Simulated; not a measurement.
# Nb3N3, r2SCAN: a self-consistent calculation at fixed positions

Program: an electronic-structure code (development build), plane waves with its own PAW datasets. The cell is a known structure type with other elements put in, at an estimated volume. It was generated, and needn't be a real material.

## Input

Lengths are in Å, energies in eV and positions fractional. Keys for the starting density, mixing and convergence are left out.

```yaml
crystal:
  lattice:
    - [5.135684, 0.0, 0.0]
    - [-2.567842, 4.447635, 0.0]
    - [0.0, 0.0, 2.877012]
  atoms:
    - { symbol: Nb, position: [0.0, 0.0, 0.0] }
    - { symbol: Nb, position: [0.33333, 0.66667, 0.5] }
    - { symbol: Nb, position: [0.66666, 0.33333, 0.5] }
    - { symbol: "N", position: [0.5, 0.0, 0.0] }
    - { symbol: "N", position: [0.5, 0.5, 0.0] }
    - { symbol: "N", position: [0.0, 0.5, 0.0] }
kpoints:
  mp_grid: { grid: [4, 4, 6], shift: [0.0, 0.0, 0.5] }
magnetization:
  spin_polarized: false
scf:
  occupations: { method: cold, width: 0.0707 }
  lower_state_search: "off"
hamiltonian:
  pseudopotentials: { kind: paw }
  xc: r2scan
basis:
  ecutwfc: 500
```

## Result

- Free energy: -14850.5363 eV per cell, -2475.0894 eV per atom (its zero depends on the PAW datasets)
- Energy extrapolated to zero smearing: -14850.5351 eV per cell
- Valence electrons: 54
- k-points at the start of the run: 12
- Spin: not polarised

Electrons near each atom are the smooth valence density's integral over a sphere (radii in Å: Nb 1.40, N 1.02). The spheres may overlap, only waves up to 11 Å⁻¹ are summed, and the values aren't ionic charges.

| Atom | Electrons |
|---|---|
| Nb 1 | 11.20 |
| Nb 2 | 12.19 |
| Nb 3 | 12.19 |
| N 4 | 5.21 |
| N 5 | 5.21 |
| N 6 | 5.21 |

Long-wave Fourier components of the smooth valence density, as the integral over the cell of the density times exp(-iG·r), in electrons:

| h k l | d, Å | Re | Im |
|---|---|---|---|
| 0 1 0 | 4.448 | -4.13 | 0.00 |
| 1 0 0 | 4.448 | -4.13 | 0.00 |
| 1 -1 0 | 4.448 | -4.13 | 0.00 |
| 0 0 1 | 2.877 | 3.27 | 0.00 |
| 1 1 0 | 2.568 | 13.8 | 0.00 |
| 1 -2 0 | 2.568 | 13.8 | 0.00 |
| 2 -1 0 | 2.568 | 13.8 | 0.00 |
| 0 1 1 | 2.416 | 7.21 | 0.00 |
| 0 1 -1 | 2.416 | 7.21 | 0.00 |
| 1 0 1 | 2.416 | 7.21 | 0.00 |
| 1 0 -1 | 2.416 | 7.21 | 0.00 |
| 1 -1 1 | 2.416 | 7.21 | 0.00 |
| 1 -1 -1 | 2.416 | 7.21 | 0.00 |
| 0 2 0 | 2.224 | 7.60 | 0.00 |

This state isn't known to be the ground state.
